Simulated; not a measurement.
# Rh2Ge2Hf, PBE: a self-consistent calculation at fixed positions

Program: an electronic-structure code (development build), plane waves with its own PAW datasets. The cell is a known structure type with other elements put in, then strained and with its atoms displaced. It was generated, and needn't be a real material.

## Input

Lengths are in Å, energies in eV and positions fractional. Keys for the starting density, mixing and convergence are left out.

```yaml
crystal:
  lattice:
    - [0.055561, 3.892932, -0.009978]
    - [3.923534, 0.055561, 0.086456]
    - [1.87801, 1.987119, -4.684009]
  atoms:
    - { symbol: Rh, position: [0.756393, 0.253183, 0.494598] }
    - { symbol: Rh, position: [0.243152, 0.743486, 0.506812] }
    - { symbol: Ge, position: [0.378862, 0.376389, 0.267733] }
    - { symbol: Ge, position: [0.622084, 0.627323, 0.753249] }
    - { symbol: Hf, position: [0.013853, 0.005341, 0.000756] }
kpoints:
  mp_grid: { grid: [5, 5, 4], shift: [0.0, 0.0, 0.5] }
magnetization:
  spin_polarized: false
scf:
  occupations: { method: fermi_dirac }
  lower_state_search: "off"
hamiltonian:
  pseudopotentials: { kind: paw }
  xc: pbe
basis:
  ecutwfc: 420
```

## Result

- Free energy: -37118.0366 eV per cell, -7423.6073 eV per atom (its zero depends on the PAW datasets)
- Energy extrapolated to zero smearing: -37117.9910 eV per cell
- Valence electrons: 88
- k-points at the start of the run: 50
- Spin: not polarised

Electrons near each atom are the smooth valence density's integral over a sphere (radii in Å: Rh 1.40, Ge 1.40, Hf 1.40). The spheres may overlap, only waves up to 11 Å⁻¹ are summed, and the values aren't ionic charges.

| Atom | Electrons |
|---|---|
| Rh 1 | 17.04 |
| Rh 2 | 17.05 |
| Ge 3 | 14.27 |
| Ge 4 | 14.06 |
| Hf 5 | 23.87 |

Long-wave Fourier components of the smooth valence density, as its integral over the cell times exp(-iG·r), in electrons:

| h k l | d, Å | Re | Im |
|---|---|---|---|
| 0 0 1 | 4.719 | -7.35 | 0.09 |
| 0 1 0 | 3.680 | 3.56 | -0.48 |
| 1 0 1 | 3.606 | 5.15 | -0.81 |
| 1 0 0 | 3.590 | 4.85 | -1.63 |
| 0 1 1 | 3.562 | 4.68 | 0.37 |
| 1 1 1 | 2.802 | 14.6 | -3.74 |
| 1 -1 0 | 2.723 | 14.7 | -0.53 |
| 0 1 -1 | 2.510 | 29.3 | 0.28 |
| 1 0 2 | 2.454 | 27.4 | -3.23 |
| 1 1 0 | 2.440 | 32.4 | -1.57 |
| 1 0 -1 | 2.439 | 25.6 | -0.45 |
| 0 1 2 | 2.400 | 28.1 | -2.47 |
| 1 -1 1 | 2.396 | 30.5 | -1.01 |
| 1 1 2 | 2.380 | 29.5 | -1.54 |

This state isn't known to be the ground state.
